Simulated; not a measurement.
# Hg2F2, a composed functional: a self-consistent calculation at fixed positions

Program: an electronic-structure code (development build), plane waves with its own PAW datasets. The cell matches entry 9008977 of the Crystallography Open Database, at 1.002 times its volume per atom.

## Input

Lengths are in Å, energies in eV and positions fractional. Keys for the starting density, mixing and convergence are left out.

```yaml
crystal:
  lattice:
    - [0.0, 3.662647, 0.0]
    - [3.662647, 0.0, 0.0]
    - [1.831323, 1.831323, -5.453942]
  atoms:
    - { symbol: Hg, position: [0.111, 0.111, 0.778] }
    - { symbol: Hg, position: [0.889, 0.889, 0.222] }
    - { symbol: F, position: [0.323, 0.323, 0.354] }
    - { symbol: F, position: [0.677, 0.677, 0.646] }
kpoints:
  mp_grid: { grid: [5, 5, 4], shift: [0.0, 0.0, 0.5] }
magnetization:
  spin_polarized: false
scf:
  occupations: { method: gaussian, width: 0.1155 }
  lower_state_search: "off"
hamiltonian:
  pseudopotentials: { kind: paw }
  xc: { exchange: pbe, correlation: pbe }
basis:
  ecutwfc: 420
```

## Result

- Free energy: -29242.5920 eV per cell, -7310.6480 eV per atom (its zero depends on the PAW datasets)
- Energy extrapolated to zero smearing: -29242.5920 eV per cell
- Valence electrons: 54
- k-points at the start of the run: 30
- Spin: not polarised

Electrons near each atom are the smooth valence density's integral over a sphere (radii in Å: Hg 1.40, F 0.96). The spheres may overlap, only waves up to 11 Å⁻¹ are summed, and the values aren't ionic charges.

| Atom | Electrons |
|---|---|
| Hg 1 | 18.53 |
| Hg 2 | 18.53 |
| F 3 | 6.62 |
| F 4 | 6.62 |

Long-wave Fourier components of the smooth valence density, as its integral over the cell times exp(-iG·r), in electrons:

| h k l | d, Å | Re | Im |
|---|---|---|---|
| 0 0 1 | 5.454 | -1.85 | 0.00 |
| 0 1 0 | 3.472 | 16.1 | 0.00 |
| 0 1 1 | 3.472 | 16.1 | 0.00 |
| 1 0 0 | 3.472 | 16.1 | 0.00 |
| 1 0 1 | 3.472 | 16.1 | 0.00 |
| 0 0 2 | 2.727 | -24.2 | 0.00 |
| 1 1 1 | 2.590 | 31.8 | 0.00 |
| 1 -1 0 | 2.590 | 31.8 | 0.00 |
| 0 1 2 | 2.580 | -0.85 | 0.00 |
| 0 1 -1 | 2.580 | -0.85 | 0.00 |
| 1 0 2 | 2.580 | -0.85 | 0.00 |
| 1 0 -1 | 2.580 | -0.85 | 0.00 |
| 1 1 0 | 2.340 | -2.09 | 0.00 |
| 1 1 2 | 2.340 | -2.09 | 0.00 |

This state isn't known to be the ground state.
